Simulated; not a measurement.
# LaFe2O2, PBE: a self-consistent calculation at fixed positions

Program: an electronic-structure code (development build), plane waves with its own PAW datasets. The cell is a known structure type with other elements put in, then strained and with its atoms displaced. It was generated, and needn't be a real material.

## Input

Lengths are in Å, energies in eV and positions fractional. Keys for the starting density, mixing and convergence are left out.

```yaml
crystal:
  lattice:
    - [0.012471, 3.639108, -0.001804]
    - [3.664489, 0.012471, -0.009892]
    - [1.851682, 1.828197, -4.86452]
  atoms:
    - { symbol: La, position: [0.979656, 0.984413, 0.016984] }
    - { symbol: Fe, position: [0.734743, 0.206926, 0.517572] }
    - { symbol: Fe, position: [0.236589, 0.730238, 0.514116] }
    - { symbol: O, position: [0.406659, 0.373204, 0.244526] }
    - { symbol: O, position: [0.608394, 0.640606, 0.753808] }
kpoints:
  mp_grid: { grid: [5, 5, 4], shift: [0.0, 0.0, 0.5] }
magnetization:
  spin_polarized: false
scf:
  occupations: { method: fermi_dirac }
  lower_state_search: "off"
hamiltonian:
  pseudopotentials: { kind: paw }
  xc: pbe
basis:
  ecutwfc: 420
```

## Result

- Free energy: -16343.8363 eV per cell, -3268.7673 eV per atom (its zero depends on the PAW datasets)
- Energy extrapolated to zero smearing: -16343.6782 eV per cell
- Valence electrons: 55
- k-points at the start of the run: 50
- Spin: not polarised

Electrons near each atom are the smooth valence density's integral over a sphere (radii in Å: La 1.40, Fe 1.40, O 0.95). The spheres may overlap, only waves up to 11 Å⁻¹ are summed, and the values aren't ionic charges.

| Atom | Electrons |
|---|---|
| La 1 | 8.34 |
| Fe 2 | 15.88 |
| Fe 3 | 15.79 |
| O 4 | 5.53 |
| O 5 | 5.56 |

Long-wave Fourier components of the smooth valence density, as its integral over the cell times exp(-iG·r), in electrons:

| h k l | d, Å | Re | Im |
|---|---|---|---|
| 0 0 1 | 4.859 | -20.2 | 2.00 |
| 0 1 1 | 3.435 | -3.81 | 0.10 |
| 0 1 0 | 3.423 | 0.40 | 1.07 |
| 1 0 1 | 3.409 | -1.03 | 0.39 |
| 1 0 0 | 3.407 | -2.86 | 0.95 |
| 1 1 1 | 2.591 | -9.53 | -4.25 |
| 1 -1 0 | 2.573 | -9.88 | 2.30 |
| 0 1 2 | 2.433 | 8.11 | -0.38 |
| 0 0 2 | 2.429 | 14.5 | -4.58 |
| 1 0 2 | 2.421 | 8.46 | -0.43 |
| 0 1 -1 | 2.420 | 6.09 | -0.19 |
| 1 0 -1 | 2.418 | 6.85 | 0.46 |
| 1 1 2 | 2.291 | 20.9 | 1.71 |
| 1 1 0 | 2.282 | 21.0 | 5.82 |

This state isn't known to be the ground state.
